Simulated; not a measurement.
# Co2Br2O7, PBEsol: a self-consistent calculation at fixed positions

Program: an electronic-structure code (development build), plane waves with its own PAW datasets. The cell is a known structure type with other elements put in, at an estimated volume. It was generated, and needn't be a real material.

## Input

Lengths are in Å, energies in eV and positions fractional. Keys for the starting density, mixing and convergence are left out.

```yaml
crystal:
  lattice:
    - [-4.854659, 0.0, 0.0]
    - [-0.776563, -4.574583, 3.476994]
    - [-0.776563, 4.574583, 3.476994]
  atoms:
    - { symbol: Co, position: [0.5, 0.3074, 0.6926] }
    - { symbol: Co, position: [0.5, 0.6926, 0.3074] }
    - { symbol: Br, position: [0.088, 0.213, 0.213] }
    - { symbol: Br, position: [0.912, 0.787, 0.787] }
    - { symbol: O, position: [0.786, 0.369, 0.369] }
    - { symbol: O, position: [0.214, 0.631, 0.631] }
    - { symbol: O, position: [0.272, 0.077, 0.373] }
    - { symbol: O, position: [0.728, 0.627, 0.923] }
    - { symbol: O, position: [0.728, 0.923, 0.627] }
    - { symbol: O, position: [0.272, 0.373, 0.077] }
    - { symbol: O, position: [0.0, 0.0, 0.0] }
kpoints:
  mp_grid: { grid: [4, 3, 3], shift: [0.5, 0.5, 0.5] }
magnetization:
  spin_polarized: false
scf:
  occupations: { method: fermi_dirac }
  lower_state_search: "off"
hamiltonian:
  pseudopotentials: { kind: paw }
  xc: pbesol
basis:
  ecutwfc: 420
```

## Result

- Free energy: -19556.7949 eV per cell, -1777.8904 eV per atom (its zero depends on the PAW datasets)
- Energy extrapolated to zero smearing: -19556.5008 eV per cell
- Valence electrons: 90
- k-points at the start of the run: 12
- Spin: not polarised

Electrons near each atom are the smooth valence density's integral over a sphere (radii in Å: Co 1.39, Br 1.40, O 0.95). The spheres may overlap, only waves up to 11 Å⁻¹ are summed, and the values aren't ionic charges.

| Atom | Electrons |
|---|---|
| Co 1 | 15.94 |
| Co 2 | 15.94 |
| Br 3 | 9.46 |
| Br 4 | 9.46 |
| O 5 | 5.74 |
| O 6 | 5.74 |
| O 7 | 5.73 |
| O 8 | 5.73 |
| O 9 | 5.73 |
| O 10 | 5.73 |
| O 11 | 6.02 |

Long-wave Fourier components of the smooth valence density, as its integral over the cell times exp(-iG·r), in electrons:

| h k l | d, Å | Re | Im |
|---|---|---|---|
| 0 0 1 | 5.536 | -8.48 | 0.00 |
| 0 1 0 | 5.536 | -8.48 | 0.00 |
| 1 0 0 | 4.738 | -17.2 | 0.00 |
| 0 1 -1 | 4.575 | -3.61 | 0.00 |
| 1 0 1 | 3.955 | 6.18 | 0.00 |
| 1 1 0 | 3.955 | 6.18 | 0.00 |
| 0 1 1 | 3.477 | 6.97 | 0.00 |
| 1 0 -1 | 3.326 | 20.6 | 0.00 |
| 1 -1 0 | 3.326 | 20.6 | 0.00 |
| 1 1 -1 | 3.291 | 31.9 | 0.00 |
| 1 -1 1 | 3.291 | 31.9 | 0.00 |
| 1 1 1 | 3.150 | -38.6 | 0.00 |
| 0 1 -2 | 2.793 | 18.4 | 0.00 |
| 0 2 -1 | 2.793 | 18.4 | 0.00 |

This state isn't known to be the ground state.
